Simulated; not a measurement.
# NSnCa3, r2SCAN: a self-consistent calculation at fixed positions

Program: an electronic-structure code (development build), plane waves with its own PAW datasets. The cell is strained, with displaced atoms. It was generated, and needn't be a real material.

## Input

Lengths are in Å, energies in eV and positions fractional. Keys for the starting density, mixing and convergence are left out.

```yaml
crystal:
  lattice:
    - [4.802303, -0.001838, -0.057471]
    - [-0.001838, 4.843366, -0.002495]
    - [-0.057471, -0.002495, 4.878813]
  atoms:
    - { symbol: "N", position: [0.991038, 0.993221, 0.009689] }
    - { symbol: Sn, position: [0.490875, 0.516921, 0.503483] }
    - { symbol: Ca, position: [0.99987, 0.483072, 0.49346] }
    - { symbol: Ca, position: [0.512311, 0.004508, 0.488955] }
    - { symbol: Ca, position: [0.510585, 0.50339, 0.996091] }
kpoints:
  mp_grid: { grid: [4, 4, 4], shift: [0.0, 0.5, 0.5] }
magnetization:
  spin_polarized: false
scf:
  occupations: { method: cold, width: 0.0597 }
  lower_state_search: "off"
hamiltonian:
  pseudopotentials: { kind: paw }
  xc: r2scan
basis:
  ecutwfc: 500
```

## Result

- Free energy: -11878.6059 eV per cell, -2375.7212 eV per atom (its zero depends on the PAW datasets)
- Energy extrapolated to zero smearing: -11878.6051 eV per cell
- Valence electrons: 49
- k-points at the start of the run: 32
- Spin: not polarised

Electrons near each atom are the smooth valence density's integral over a sphere (radii in Å: N 1.02, Sn 1.40, Ca 1.40). The spheres may overlap, only waves up to 11 Å⁻¹ are summed, and the values aren't ionic charges.

| Atom | Electrons |
|---|---|
| N 1 | 4.30 |
| Sn 2 | 13.39 |
| Ca 3 | 8.92 |
| Ca 4 | 8.90 |
| Ca 5 | 8.86 |

Long-wave Fourier components of the smooth valence density, as the integral over the cell of the density times exp(-iG·r), in electrons:

| h k l | d, Å | Re | Im |
|---|---|---|---|
| 0 0 1 | 4.878 | -14.4 | -0.68 |
| 0 1 0 | 4.843 | -14.3 | 0.55 |
| 1 0 0 | 4.801 | -14.3 | 0.69 |
| 1 0 -1 | 3.463 | 6.95 | 1.09 |
| 0 1 -1 | 3.439 | 6.98 | 0.91 |
| 0 1 1 | 3.435 | 6.86 | -0.62 |
| 1 -1 0 | 3.411 | 6.86 | 2.22 |
| 1 1 0 | 3.409 | 6.97 | -0.62 |
| 1 0 1 | 3.382 | 6.91 | 0.26 |
| 1 1 -1 | 2.817 | 11.3 | -0.47 |
| 1 -1 -1 | 2.817 | 11.5 | -2.96 |
| 1 -1 1 | 2.775 | 11.4 | -1.55 |
| 1 1 1 | 2.771 | 11.2 | 0.91 |
| 0 0 2 | 2.439 | 22.9 | 0.65 |

This state isn't known to be the ground state.
